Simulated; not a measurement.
# Ca2O8Cr2, a composed functional +U: a self-consistent calculation at fixed positions

Program: an electronic-structure code (development build), plane waves with its own PAW datasets. The cell is a known structure type with other elements put in, at an estimated volume. It was generated, and needn't be a real material.

## Input

Lengths are in Å, energies in eV and positions fractional. Keys for the starting density, mixing and convergence are left out.

```yaml
crystal:
  lattice:
    - [-3.55012754, 3.55012754, 3.13100763]
    - [3.55012754, -3.55012754, 3.13100763]
    - [3.55012754, 3.55012754, -3.13100763]
  atoms:
    - { symbol: Ca, position: [0.0, 0.0, 0.0] }
    - { symbol: Ca, position: [0.75, 0.25, 0.5] }
    - { symbol: O, position: [0.511, 0.331, 0.18] }
    - { symbol: O, position: [0.081, 0.401, 0.32] }
    - { symbol: O, position: [0.151, 0.331, 0.82] }
    - { symbol: O, position: [0.081, 0.761, 0.68] }
    - { symbol: O, position: [0.239, 0.919, 0.32] }
    - { symbol: O, position: [0.669, 0.489, 0.82] }
    - { symbol: O, position: [0.599, 0.919, 0.68] }
    - { symbol: O, position: [0.669, 0.849, 0.18] }
    - { symbol: Cr, position: [0.5, 0.5, 0.0] }
    - { symbol: Cr, position: [0.25, 0.75, 0.5] }
kpoints:
  mp_grid: { grid: [4, 4, 4], shift: [0.5, 0.5, 0.5] }
magnetization:
  spin_polarized: false
scf:
  occupations: { method: fermi_dirac }
  lower_state_search: "off"
hamiltonian:
  pseudopotentials: { kind: paw }
  xc: { exchange: { pbe: 0.67, rpw86: 0.33 }, correlation: pbesol }
  hubbard:
    projectors: all-electron-ortho-atomic
    sites: [{ species: Cr, l: d, u: 2.53, j: 0.53 }]
basis:
  ecutwfc: 420
```

## Result

- Free energy: -15001.4584 eV per cell, -1250.1215 eV per atom (its zero depends on the PAW datasets)
- Energy extrapolated to zero smearing: -15001.4584 eV per cell
- Valence electrons: 96
- k-points at the start of the run: 11
- Spin: not polarised

Electrons near each atom are the smooth valence density's integral over a sphere (radii in Å: Ca 1.40, O 0.95, Cr 1.40). The spheres may overlap, only waves up to 11 Å⁻¹ are summed, and the values aren't ionic charges.

| Atom | Electrons |
|---|---|
| Ca 1 | 8.61 |
| Ca 2 | 8.61 |
| O 3 | 5.71 |
| O 4 | 5.71 |
| O 5 | 5.71 |
| O 6 | 5.71 |
| O 7 | 5.71 |
| O 8 | 5.71 |
| O 9 | 5.71 |
| O 10 | 5.71 |
| Cr 11 | 16.63 |
| Cr 12 | 16.63 |

Eigenvalues of the Hubbard occupation matrices (for one spin):

- Cr 11 3d: 0.42 0.44 0.45 0.45 0.45
- Cr 12 3d: 0.42 0.44 0.45 0.45 0.45

Long-wave Fourier components of the smooth valence density, as its integral over the cell times exp(-iG·r), in electrons:

| h k l | d, Å | Re | Im |
|---|---|---|---|
| 0 1 0 | 4.697 | -5.95 | 5.95 |
| 0 1 -1 | 4.697 | -5.95 | -5.95 |
| 1 0 0 | 4.697 | -5.95 | -5.95 |
| 1 0 -1 | 4.697 | -5.95 | 5.95 |
| 1 -1 1 | 3.550 | 39.9 | 0.00 |
| 1 -1 -1 | 3.550 | 39.9 | 0.00 |
| 0 1 1 | 2.832 | -10.5 | -10.5 |
| 0 1 -2 | 2.832 | -10.5 | 10.5 |
| 1 0 1 | 2.832 | -10.5 | 10.5 |
| 1 0 -2 | 2.832 | -10.5 | -10.5 |
| 1 -2 0 | 2.832 | -10.5 | 10.5 |
| 1 -2 1 | 2.832 | -10.5 | -10.5 |
| 2 -1 0 | 2.832 | -10.5 | 10.5 |
| 2 -1 -1 | 2.832 | -10.5 | -10.5 |

This state isn't known to be the ground state.
